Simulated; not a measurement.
# CrK2F6, PBE +U: a self-consistent calculation at fixed positions

Program: an electronic-structure code (development build), plane waves with its own PAW datasets. The cell is a known structure type with other elements put in, at an estimated volume. It was generated, and needn't be a real material.

## Input

Lengths are in Å, energies in eV and positions fractional. Keys for the starting density, mixing and convergence are left out.

```yaml
crystal:
  lattice:
    - [0.0, 4.11399291, 4.11399291]
    - [4.11399291, 0.0, 4.11399291]
    - [4.11399291, 4.11399291, 0.0]
  atoms:
    - { symbol: Cr, position: [0.0, 0.0, 0.0], spin: 2.0 }
    - { symbol: K, position: [0.25, 0.25, 0.25] }
    - { symbol: K, position: [0.75, 0.75, 0.75] }
    - { symbol: F, position: [0.772607067, 0.227392933, 0.227392933] }
    - { symbol: F, position: [0.227392933, 0.772607067, 0.772607067] }
    - { symbol: F, position: [0.227392933, 0.772607067, 0.227392933] }
    - { symbol: F, position: [0.772607067, 0.227392933, 0.772607067] }
    - { symbol: F, position: [0.227392933, 0.227392933, 0.772607067] }
    - { symbol: F, position: [0.772607067, 0.772607067, 0.227392933] }
kpoints:
  mp_grid: { grid: [4, 4, 4], shift: [0.0, 0.0, 0.0] }
magnetization:
  spin_polarized: true
scf:
  occupations: { method: fermi_dirac, width: 0.0541 }
hamiltonian:
  pseudopotentials: { kind: paw }
  xc: pbe
  hubbard:
    projectors: all-electron-ortho-atomic
    sites: [{ species: Cr, l: d, u_eff: 3.25 }]
basis:
  ecutwfc: 420
```

## Result

- Free energy: -11308.9568 eV per cell, -1256.5508 eV per atom (its zero depends on the PAW datasets)
- Energy extrapolated to zero smearing: -11308.9568 eV per cell
- Valence electrons: 74
- k-points at the start of the run: 36 (the crystal's symmetry wasn't imposed)
- Spin: collinear
- Total spin moment of the cell: about 2.0 μB

Electrons near each atom are the smooth valence density's integral over a sphere (radii in Å: Cr 1.40, K 1.40, F 0.96). The spheres may overlap, only waves up to 11 Å⁻¹ are summed, and the values aren't ionic charges. The spin moments are the program's own, from other spheres that don't overlap.

| Atom | Electrons | Spin moment, μB |
|---|---|---|
| Cr 1 | 14.67 | 1.68 |
| K 2 | 7.81 | 0.00 |
| K 3 | 7.81 | 0.00 |
| F 4 | 6.69 | -0.01 |
| F 5 | 6.69 | -0.01 |
| F 6 | 6.69 | -0.01 |
| F 7 | 6.69 | -0.01 |
| F 8 | 6.69 | -0.01 |
| F 9 | 6.69 | -0.01 |

Eigenvalues of the Hubbard occupation matrices (spin up; spin down):

- Cr 1 3d: 0.28 0.36 0.36 0.98 0.98; 0.14 0.14 0.18 0.29 0.29

Long-wave Fourier components of the smooth valence density, as its integral over the cell times exp(-iG·r), in electrons:

| h k l | d, Å | Re | Im |
|---|---|---|---|
| 0 0 1 | 4.750 | 16.7 | 0.00 |
| 0 1 0 | 4.750 | 16.7 | 0.00 |
| 1 0 0 | 4.750 | 16.7 | 0.00 |
| 1 1 1 | 4.750 | 16.7 | 0.00 |
| 0 1 1 | 4.114 | 11.0 | 0.00 |
| 1 0 1 | 4.114 | 11.0 | 0.00 |
| 1 1 0 | 4.114 | 11.0 | 0.00 |
| 1 2 1 | 2.909 | 8.86 | 0.00 |
| 2 1 1 | 2.909 | 8.78 | 0.00 |
| 0 1 -1 | 2.909 | 8.86 | 0.00 |
| 1 0 -1 | 2.909 | 8.78 | 0.00 |
| 1 1 2 | 2.909 | 8.78 | 0.00 |
| 1 -1 0 | 2.909 | 8.86 | 0.00 |
| 1 1 -1 | 2.481 | 6.67 | 0.00 |

This state isn't known to be the ground state.
